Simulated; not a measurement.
# Fe10Si6, PBE: a self-consistent calculation at fixed positions

Program: an electronic-structure code (development build), plane waves with its own PAW datasets. The cell matches entry 9015765 of the Crystallography Open Database, at 1.009 times its volume per atom.

## Input

Lengths are in Å, energies in eV and positions fractional. Keys for the starting density, mixing and convergence are left out.

```yaml
crystal:
  lattice:
    - [3.31908, 5.748813, 0.0]
    - [-3.31908, 5.748813, 0.0]
    - [0.0, 0.0, 4.634166]
  atoms:
    - { symbol: Fe, position: [0.33333, 0.33334, 0.0] }
    - { symbol: Fe, position: [0.66666, 0.66667, 0.5] }
    - { symbol: Fe, position: [0.66667, 0.66666, 0.0] }
    - { symbol: Fe, position: [0.33334, 0.33333, 0.5] }
    - { symbol: Fe, position: [0.2284, 0.7716, 0.25] }
    - { symbol: Fe, position: [0.2284, 0.0, 0.75] }
    - { symbol: Fe, position: [0.0, 0.2284, 0.25] }
    - { symbol: Fe, position: [0.7716, 0.2284, 0.75] }
    - { symbol: Fe, position: [0.7716, 0.0, 0.25] }
    - { symbol: Fe, position: [0.0, 0.7716, 0.75] }
    - { symbol: Si, position: [0.597, 0.403, 0.25] }
    - { symbol: Si, position: [0.597, 0.0, 0.75] }
    - { symbol: Si, position: [0.0, 0.597, 0.25] }
    - { symbol: Si, position: [0.403, 0.597, 0.75] }
    - { symbol: Si, position: [0.403, 0.0, 0.25] }
    - { symbol: Si, position: [0.0, 0.403, 0.75] }
kpoints:
  mp_grid: { grid: [3, 3, 4], shift: [0.0, 0.0, 0.5] }
magnetization:
  spin_polarized: false
scf:
  occupations: { method: gaussian, width: 0.1225 }
  lower_state_search: "off"
hamiltonian:
  pseudopotentials: { kind: paw }
  xc: pbe
basis:
  ecutwfc: 420
```

## Result

- Free energy: -48624.1685 eV per cell, -3039.0105 eV per atom (its zero depends on the PAW datasets)
- Energy extrapolated to zero smearing: -48624.0561 eV per cell
- Valence electrons: 184
- k-points at the start of the run: 6
- Spin: not polarised

Electrons near each atom are the smooth valence density's integral over a sphere (radii in Å: Fe 1.40, Si 1.40). The spheres may overlap, only waves up to 11 Å⁻¹ are summed, and the values aren't ionic charges.

| Atom | Electrons |
|---|---|
| Fe 1 | 16.69 |
| Fe 2 | 16.69 |
| Fe 3 | 16.69 |
| Fe 4 | 16.69 |
| Fe 5 | 16.03 |
| Fe 6 | 16.03 |
| Fe 7 | 16.03 |
| Fe 8 | 16.03 |
| Fe 9 | 16.03 |
| Fe 10 | 16.03 |
| Si 11 | 4.20 |
| Si 12 | 4.20 |
| Si 13 | 4.20 |
| Si 14 | 4.20 |
| Si 15 | 4.20 |
| Si 16 | 4.20 |

Long-wave Fourier components of the smooth valence density, as its integral over the cell times exp(-iG·r), in electrons:

| h k l | d, Å | Re | Im |
|---|---|---|---|
| 0 1 0 | 5.749 | 4.20 | 0.00 |
| 1 0 0 | 5.749 | 4.20 | 0.00 |
| 1 1 0 | 5.749 | 4.20 | 0.00 |
| 1 -1 0 | 3.319 | 28.2 | 0.00 |
| 2 1 0 | 3.319 | 28.2 | 0.00 |
| 1 2 0 | 3.319 | 28.2 | 0.00 |
| 0 2 0 | 2.874 | -40.0 | 0.00 |
| 2 0 0 | 2.874 | -40.0 | 0.00 |
| 2 2 0 | 2.874 | -40.0 | 0.00 |
| 1 -1 1 | 2.698 | 33.5 | 0.00 |
| 1 -1 -1 | 2.698 | -33.5 | 0.00 |
| 2 1 1 | 2.698 | -33.5 | 0.00 |
| 2 1 -1 | 2.698 | 33.5 | 0.00 |
| 1 2 1 | 2.698 | 33.5 | 0.00 |

This state isn't known to be the ground state.
